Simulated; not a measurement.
# Ni2TiSn, ωPBEh: a self-consistent calculation at fixed positions

Program: an electronic-structure code (development build), plane waves with its own PAW datasets. The cell is strained, with displaced atoms. It was generated, and needn't be a real material.

## Input

Lengths are in Å, energies in eV and positions fractional. Keys for the starting density, mixing and convergence are left out.

```yaml
crystal:
  lattice:
    - [0.000529, 3.056549, 3.034592]
    - [3.056408, -0.017737, 3.052858]
    - [3.047462, 3.065869, -0.008791]
  atoms:
    - { symbol: Ni, position: [0.291144, 0.281931, 0.228043] }
    - { symbol: Ni, position: [0.711599, 0.770703, 0.764704] }
    - { symbol: Ti, position: [0.497939, 0.460181, 0.551694] }
    - { symbol: Sn, position: [0.009389, 0.960245, 0.065489] }
kpoints:
  mp_grid: { grid: [3, 3, 3], shift: [0, 0, 0] }
magnetization:
  spin_polarized: false
scf:
  occupations: { method: fermi_dirac }
hamiltonian:
  pseudopotentials: { kind: paw }
  xc: wpbeh
basis:
  ecutwfc: 420
```

## Result

The hybrid ran on the mesh above. Its free energy and density were then corrected to a 5×5×5 mesh, by adding the change that a PBE run showed between the two meshes.

- Free energy: -20202.9758 eV per cell, -5050.7440 eV per atom (its zero depends on the PAW datasets)
- Valence electrons: 62
- k-points at the start of the run: 14
- Spin: not polarised

Electrons near each atom are the smooth valence density's integral over a sphere (radii in Å: Ni 1.38, Ti 1.40, Sn 1.40). The spheres may overlap, only waves up to 11 Å⁻¹ are summed, and the values aren't ionic charges.

| Atom | Electrons |
|---|---|
| Ni 1 | 17.97 |
| Ni 2 | 17.94 |
| Ti 3 | 10.92 |
| Sn 4 | 12.59 |

Long-wave Fourier components of the smooth valence density, as the integral over the cell of the density times exp(-iG·r), in electrons:

| h k l | d, Å | Re | Im |
|---|---|---|---|
| 0 1 0 | 3.547 | 0.09 | 0.43 |
| 0 0 1 | 3.533 | 4.19 | -1.02 |
| 1 1 1 | 3.519 | 5.87 | -2.29 |
| 1 0 0 | 3.519 | -6.17 | -0.59 |
| 1 0 1 | 3.070 | -13.1 | -6.49 |
| 0 1 1 | 3.052 | -11.8 | 2.05 |
| 1 1 0 | 3.048 | -10.9 | 8.13 |
| 0 1 -1 | 2.173 | 30.8 | 2.21 |
| 1 -1 0 | 2.167 | 32.2 | 0.46 |
| 1 1 2 | 2.161 | 31.6 | -8.20 |
| 1 2 1 | 2.160 | 31.6 | -5.69 |
| 2 1 1 | 2.154 | 30.8 | -5.08 |
| 1 0 -1 | 2.153 | 31.1 | 3.03 |
| 1 -1 1 | 1.855 | -2.07 | -1.15 |

This state isn't known to be the ground state. Spin polarisation was switched off, and a magnetic state may lie much lower.
